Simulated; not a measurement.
# KCl, PBE with spin-orbit coupling: a self-consistent calculation at fixed positions

Program: an electronic-structure code (development build), plane waves with its own PAW datasets. The cell is a known structure type with other elements put in, at an estimated volume, with no exact symmetry. It was generated, and needn't be a real material.

## Input

Lengths are in Å, energies in eV and positions fractional. Keys for the starting density, mixing and convergence are left out.

```yaml
crystal:
  lattice:
    - [-0.00559215, 3.13486876, 3.17355367]
    - [3.12843949, 0.0277382, 3.14022331]
    - [3.12114403, 3.09424395, 0.03503266]
  atoms:
    - { symbol: K, position: [0.933854, 0.042274, 0.008761] }
    - { symbol: Cl, position: [0.504689, 0.466177, 0.485919] }
kpoints:
  mp_grid: { grid: [5, 5, 5], shift: [0.5, 0.0, 0.5] }
magnetization:
  noncollinear: true
  spin_orbit: true
scf:
  occupations: { method: methfessel_paxton, width: 0.1987 }
hamiltonian:
  pseudopotentials: { kind: paw_fr }
  xc: pbe
basis:
  ecutwfc: 420
```

## Result

- Free energy: -2621.1474 eV per cell, -1310.5737 eV per atom (its zero depends on the PAW datasets)
- Energy extrapolated to zero smearing: -2621.1474 eV per cell
- Valence electrons: 16
- k-points at the start of the run: 63
- Spin: spinor wavefunctions, with every site's spin moment under 0.01 μB

Electrons near each atom are the smooth valence density's integral over a sphere (radii in Å: K 1.40, Cl 1.28). The spheres may overlap, only waves up to 11 Å⁻¹ are summed, and the values aren't ionic charges.

| Atom | Electrons |
|---|---|
| K 1 | 7.86 |
| Cl 2 | 6.25 |

Long-wave Fourier components of the smooth valence density, as its integral over the cell times exp(-iG·r), in electrons:

| h k l | d, Å | Re | Im |
|---|---|---|---|
| 1 0 0 | 3.636 | 0.87 | 2.51 |
| 1 1 1 | 3.627 | 1.51 | -0.65 |
| 0 1 0 | 3.585 | 1.28 | -2.47 |
| 0 0 1 | 3.573 | 1.39 | -0.71 |
| 1 1 0 | 3.139 | 8.97 | 1.48 |
| 0 1 1 | 3.128 | 8.61 | -0.51 |
| 1 0 1 | 3.100 | 8.62 | 2.05 |
| 2 1 1 | 2.230 | 4.97 | 2.20 |
| 1 2 1 | 2.216 | 5.14 | 0.29 |
| 1 0 -1 | 2.215 | 5.01 | 1.36 |
| 1 -1 0 | 2.206 | 4.53 | 1.74 |
| 1 1 2 | 2.197 | 5.19 | 0.79 |
| 0 1 -1 | 2.182 | 5.16 | -0.49 |
| 2 1 0 | 1.902 | 1.16 | 1.26 |

This state isn't known to be the ground state.
